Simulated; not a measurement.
# Ce2In10Co2, r2SCAN: a self-consistent calculation at fixed positions

Program: an electronic-structure code (development build), plane waves with its own PAW datasets. The cell is a slab in vacuum. It was generated, and needn't be a real material.

## Input

Lengths are in Å, energies in eV and positions fractional. Keys for the starting density, mixing and convergence are left out.

```yaml
crystal:
  lattice:
    - [4.509151, 0.0, 0.0]
    - [-0.023889, 7.518825, 0.0]
    - [0.0, 0.0, 23.87455442]
  atoms:
    - { symbol: Ce, position: [0.986713, 0.006327, 0.36447405] }
    - { symbol: Ce, position: [0.01791, 0.038975, 0.55357415] }
    - { symbol: In, position: [0.463954, 0.32493, 0.35602759] }
    - { symbol: In, position: [0.53163, 0.336936, 0.55019775] }
    - { symbol: In, position: [0.032952, 0.33515, 0.45380021] }
    - { symbol: In, position: [0.015642, 0.348887, 0.64152679] }
    - { symbol: In, position: [0.518474, 0.700199, 0.35872543] }
    - { symbol: In, position: [0.536251, 0.729056, 0.55024694] }
    - { symbol: In, position: [0.013545, 0.714175, 0.45128431] }
    - { symbol: In, position: [0.038332, 0.728382, 0.64397241] }
    - { symbol: Co, position: [0.015595, 0.509746, 0.362486] }
    - { symbol: Co, position: [0.013239, 0.535883, 0.54657851] }
    - { symbol: In, position: [0.502971, 0.022232, 0.45579528] }
    - { symbol: In, position: [0.5301, 0.04323, 0.64133939] }
kpoints:
  mp_grid: { grid: [4, 3, 1], shift: [0.0, 0.0, 0.0] }
magnetization:
  spin_polarized: false
scf:
  occupations: { method: fermi_dirac, width: 0.0545 }
  lower_state_search: standard
hamiltonian:
  pseudopotentials: { kind: paw }
  xc: r2scan
efield:
  axis: 3
  dipole_correction: true
  amplitude: -0.251
basis:
  ecutwfc: 500
```

## Result

- Free energy: -79559.8164 eV per cell, -5682.8440 eV per atom (its zero depends on the PAW datasets)
- Energy extrapolated to zero smearing: -79559.7269 eV per cell
- Valence electrons: 188
- k-points at the start of the run: 7
- Spin: not polarised

Electrons near each atom are the smooth valence density's integral over a sphere (radii in Å: Ce 1.40, In 1.40, Co 1.39). The spheres may overlap, only waves up to 11 Å⁻¹ are summed, and the values aren't ionic charges.

| Atom | Electrons |
|---|---|
| Ce 1 | 9.33 |
| Ce 2 | 9.43 |
| In 3 | 11.57 |
| In 4 | 11.58 |
| In 5 | 11.59 |
| In 6 | 11.47 |
| In 7 | 11.57 |
| In 8 | 11.58 |
| In 9 | 11.61 |
| In 10 | 11.44 |
| Co 11 | 16.61 |
| Co 12 | 16.71 |
| In 13 | 11.57 |
| In 14 | 11.45 |

Long-wave Fourier components of the smooth valence density, as its integral over the cell times exp(-iG·r), in electrons:

| h k l | d, Å | Re | Im |
|---|---|---|---|
| 0 0 1 | 23.875 | -148 | -5.97 |
| 0 0 2 | 11.937 | 56.4 | 5.04 |
| 0 0 3 | 7.958 | 23.0 | 4.24 |
| 0 1 0 | 7.519 | -22.8 | 2.72 |
| 0 1 1 | 7.172 | 18.7 | 7.11 |
| 0 1 -1 | 7.172 | 16.8 | -12.1 |
| 0 1 2 | 6.362 | -7.29 | -7.06 |
| 0 1 -2 | 6.362 | -5.01 | 10.9 |
| 0 0 4 | 5.969 | -45.9 | -16.6 |
| 0 1 3 | 5.465 | -4.03 | -5.06 |
| 0 1 -3 | 5.465 | -4.06 | 2.87 |
| 0 0 5 | 4.775 | 17.5 | 24.2 |
| 0 1 4 | 4.675 | 8.96 | 21.7 |
| 0 1 -4 | 4.675 | 4.51 | -21.2 |

This state isn't known to be the ground state.
